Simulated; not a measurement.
# Pt4In2Sr4, PBE: a self-consistent calculation at fixed positions

Program: an electronic-structure code (development build), plane waves with its own PAW datasets. The cell is strained, with displaced atoms. It was generated, and needn't be a real material.

## Input

Lengths are in Å, energies in eV and positions fractional. Keys for the starting density, mixing and convergence are left out.

```yaml
crystal:
  lattice:
    - [5.195999, 2.853779, -0.064135]
    - [5.303902, -3.038746, -0.090409]
    - [2.056167, -0.06954, -8.085462]
  atoms:
    - { symbol: Pt, position: [0.270507, 0.962088, 0.978828] }
    - { symbol: Pt, position: [0.030674, 0.71754, 0.506507] }
    - { symbol: Pt, position: [0.711566, 0.020825, 0.003795] }
    - { symbol: Pt, position: [0.993733, 0.236414, 0.498713] }
    - { symbol: In, position: [0.129189, 0.877098, 0.736881] }
    - { symbol: In, position: [0.836858, 0.143491, 0.250574] }
    - { symbol: Sr, position: [0.483457, 0.181466, 0.641115] }
    - { symbol: Sr, position: [0.806204, 0.524771, 0.859594] }
    - { symbol: Sr, position: [0.552629, 0.73218, 0.382892] }
    - { symbol: Sr, position: [0.211057, 0.514423, 0.127429] }
kpoints:
  mp_grid: { grid: [4, 4, 3], shift: [0.0, 0.0, 0.5] }
magnetization:
  spin_polarized: false
scf:
  occupations: { method: fermi_dirac }
  lower_state_search: "off"
hamiltonian:
  pseudopotentials: { kind: paw }
  xc: pbe
basis:
  ecutwfc: 420
```

## Result

- Free energy: -75471.4474 eV per cell, -7547.1447 eV per atom (its zero depends on the PAW datasets)
- Energy extrapolated to zero smearing: -75471.3779 eV per cell
- Valence electrons: 138
- k-points at the start of the run: 26
- Spin: not polarised

Electrons near each atom are the smooth valence density's integral over a sphere (radii in Å: Pt 1.40, In 1.40, Sr 1.40). The spheres may overlap, only waves up to 11 Å⁻¹ are summed, and the values aren't ionic charges.

| Atom | Electrons |
|---|---|
| Pt 1 | 16.98 |
| Pt 2 | 16.96 |
| Pt 3 | 16.93 |
| Pt 4 | 17.02 |
| In 5 | 11.79 |
| In 6 | 11.58 |
| Sr 7 | 8.12 |
| Sr 8 | 8.10 |
| Sr 9 | 8.11 |
| Sr 10 | 8.11 |

Long-wave Fourier components of the smooth valence density, as its integral over the cell times exp(-iG·r), in electrons:

| h k l | d, Å | Re | Im |
|---|---|---|---|
| 0 0 1 | 8.054 | -1.52 | 3.71 |
| 0 1 0 | 5.166 | 29.8 | 2.84 |
| 1 1 0 | 5.067 | 12.6 | 0.99 |
| 1 0 0 | 5.021 | 27.0 | 0.13 |
| 1 1 1 | 4.903 | 1.61 | -1.13 |
| 0 1 1 | 4.654 | 12.2 | 6.01 |
| 1 0 1 | 4.516 | -12.2 | 2.55 |
| 0 1 -1 | 4.096 | 25.3 | -3.23 |
| 1 0 -1 | 4.045 | -31.9 | -0.75 |
| 0 0 2 | 4.027 | 32.9 | 0.53 |
| 1 1 -1 | 3.860 | -5.14 | 4.72 |
| 1 1 2 | 3.649 | 11.0 | -2.14 |
| 0 1 2 | 3.416 | 2.48 | 2.30 |
| 1 0 2 | 3.347 | -0.07 | -4.60 |

This state isn't known to be the ground state.
